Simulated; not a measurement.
# Sr2HgO2Cl2, PBE: a self-consistent calculation at fixed positions

Program: an electronic-structure code (development build), plane waves with its own PAW datasets. The cell is a known structure type with other elements put in, at an estimated volume. It was generated, and needn't be a real material.

## Input

Lengths are in Å, energies in eV and positions fractional. Keys for the starting density, mixing and convergence are left out.

```yaml
crystal:
  lattice:
    - [0.0, 4.141322, 0.0]
    - [4.141322, 0.0, 0.0]
    - [2.070661, 2.070661, -8.135743]
  atoms:
    - { symbol: Sr, position: [0.3922, 0.3922, 0.2156] }
    - { symbol: Sr, position: [0.6078, 0.6078, 0.7844] }
    - { symbol: Hg, position: [0.0, 0.0, 0.0] }
    - { symbol: O, position: [0.5, 0.0, 0.0] }
    - { symbol: O, position: [0.0, 0.5, 0.0] }
    - { symbol: Cl, position: [0.1832, 0.1832, 0.6336] }
    - { symbol: Cl, position: [0.8168, 0.8168, 0.3664] }
kpoints:
  mp_grid: { grid: [5, 5, 3], shift: [0.5, 0.5, 0.0] }
magnetization:
  spin_polarized: false
scf:
  occupations: { method: fermi_dirac }
  lower_state_search: "off"
hamiltonian:
  pseudopotentials: { kind: paw }
  xc: pbe
basis:
  ecutwfc: 420
```

## Result

- Free energy: -24202.9086 eV per cell, -3457.5584 eV per atom (its zero depends on the PAW datasets)
- Energy extrapolated to zero smearing: -24202.8920 eV per cell
- Valence electrons: 66
- k-points at the start of the run: 24
- Spin: not polarised

Electrons near each atom are the smooth valence density's integral over a sphere (radii in Å: Sr 1.40, Hg 1.40, O 0.95, Cl 1.28). The spheres may overlap, only waves up to 11 Å⁻¹ are summed, and the values aren't ionic charges.

| Atom | Electrons |
|---|---|
| Sr 1 | 7.99 |
| Sr 2 | 7.99 |
| Hg 3 | 19.08 |
| O 4 | 5.70 |
| O 5 | 5.70 |
| Cl 6 | 6.23 |
| Cl 7 | 6.23 |

Long-wave Fourier components of the smooth valence density, as its integral over the cell times exp(-iG·r), in electrons:

| h k l | d, Å | Re | Im |
|---|---|---|---|
| 0 0 1 | 8.136 | 25.4 | 0.00 |
| 0 0 2 | 4.068 | 13.5 | 0.00 |
| 0 1 0 | 4.013 | 9.50 | 0.00 |
| 0 1 1 | 4.013 | 9.50 | 0.00 |
| 1 0 0 | 4.013 | 9.50 | 0.00 |
| 1 0 1 | 4.013 | 9.50 | 0.00 |
| 0 1 2 | 3.292 | 10.3 | 0.00 |
| 0 1 -1 | 3.292 | 10.3 | 0.00 |
| 1 0 2 | 3.292 | 10.3 | 0.00 |
| 1 0 -1 | 3.292 | 10.3 | 0.00 |
| 1 1 1 | 2.928 | 19.2 | 0.00 |
| 1 -1 0 | 2.928 | 19.2 | 0.00 |
| 1 1 0 | 2.755 | 0.73 | 0.00 |
| 1 1 2 | 2.755 | 0.73 | 0.00 |

This state isn't known to be the ground state.
